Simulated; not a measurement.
# Cd4P6Br2, r2SCAN: a self-consistent calculation at fixed positions

Program: an electronic-structure code (development build), plane waves with its own PAW datasets. The cell is a known structure type with other elements put in, at an estimated volume. It was generated, and needn't be a real material.

## Input

Lengths are in Å, energies in eV and positions fractional. Keys for the starting density, mixing and convergence are left out.

```yaml
crystal:
  lattice:
    - [3.95762, 4.48143, 0.0]
    - [3.95762, -4.48143, 0.0]
    - [1.228423, 0.0, -7.111838]
  atoms:
    - { symbol: Cd, position: [0.141, 0.859, 0.0] }
    - { symbol: Cd, position: [0.859, 0.141, 0.5] }
    - { symbol: Cd, position: [0.645, 0.355, 0.931] }
    - { symbol: Cd, position: [0.355, 0.645, 0.431] }
    - { symbol: P, position: [0.19, 0.104, 0.676] }
    - { symbol: P, position: [0.104, 0.19, 0.176] }
    - { symbol: P, position: [0.032, 0.452, 0.96] }
    - { symbol: P, position: [0.452, 0.032, 0.46] }
    - { symbol: P, position: [0.432, 0.344, 0.239] }
    - { symbol: P, position: [0.344, 0.432, 0.739] }
    - { symbol: Br, position: [0.614, 0.866, 0.94] }
    - { symbol: Br, position: [0.866, 0.614, 0.44] }
kpoints:
  mp_grid: { grid: [3, 3, 3], shift: [0.0, 0.0, 0.0] }
magnetization:
  spin_polarized: false
scf:
  occupations: { method: tetrahedron }
  lower_state_search: "off"
hamiltonian:
  pseudopotentials: { kind: paw }
  xc: r2scan
basis:
  ecutwfc: 500
```

## Result

- Free energy: -43217.2515 eV per cell, -3601.4376 eV per atom (its zero depends on the PAW datasets)
- Valence electrons: 124
- k-points at the start of the run: 10
- Spin: not polarised

Electrons near each atom are the smooth valence density's integral over a sphere (radii in Å: Cd 1.40, P 1.39, Br 1.40). The spheres may overlap, only waves up to 11 Å⁻¹ are summed, and the values aren't ionic charges.

| Atom | Electrons |
|---|---|
| Cd 1 | 18.83 |
| Cd 2 | 18.83 |
| Cd 3 | 18.98 |
| Cd 4 | 18.98 |
| P 5 | 4.85 |
| P 6 | 4.85 |
| P 7 | 4.80 |
| P 8 | 4.80 |
| P 9 | 4.81 |
| P 10 | 4.81 |
| Br 11 | 6.12 |
| Br 12 | 6.12 |

Long-wave Fourier components of the smooth valence density, as the integral over the cell of the density times exp(-iG·r), in electrons:

| h k l | d, Å | Re | Im |
|---|---|---|---|
| 0 1 0 | 5.884 | -0.83 | -4.64 |
| 1 0 0 | 5.884 | -0.83 | -4.64 |
| 0 1 1 | 4.850 | 8.51 | 2.59 |
| 1 0 1 | 4.850 | -8.51 | -2.59 |
| 1 -1 0 | 4.481 | -9.52 | 0.00 |
| 0 1 -1 | 4.272 | -8.54 | 0.38 |
| 1 0 -1 | 4.272 | 8.54 | -0.38 |
| 1 1 0 | 3.900 | 47.8 | -1.52 |
| 1 -1 1 | 3.792 | 8.56 | -46.1 |
| 1 -1 -1 | 3.792 | -8.56 | -46.1 |
| 0 0 2 | 3.556 | 51.0 | 25.5 |
| 0 1 2 | 3.233 | 2.52 | -7.99 |
| 1 0 2 | 3.233 | 2.52 | -7.99 |
| 0 2 0 | 2.942 | -9.13 | 0.34 |

This state isn't known to be the ground state.
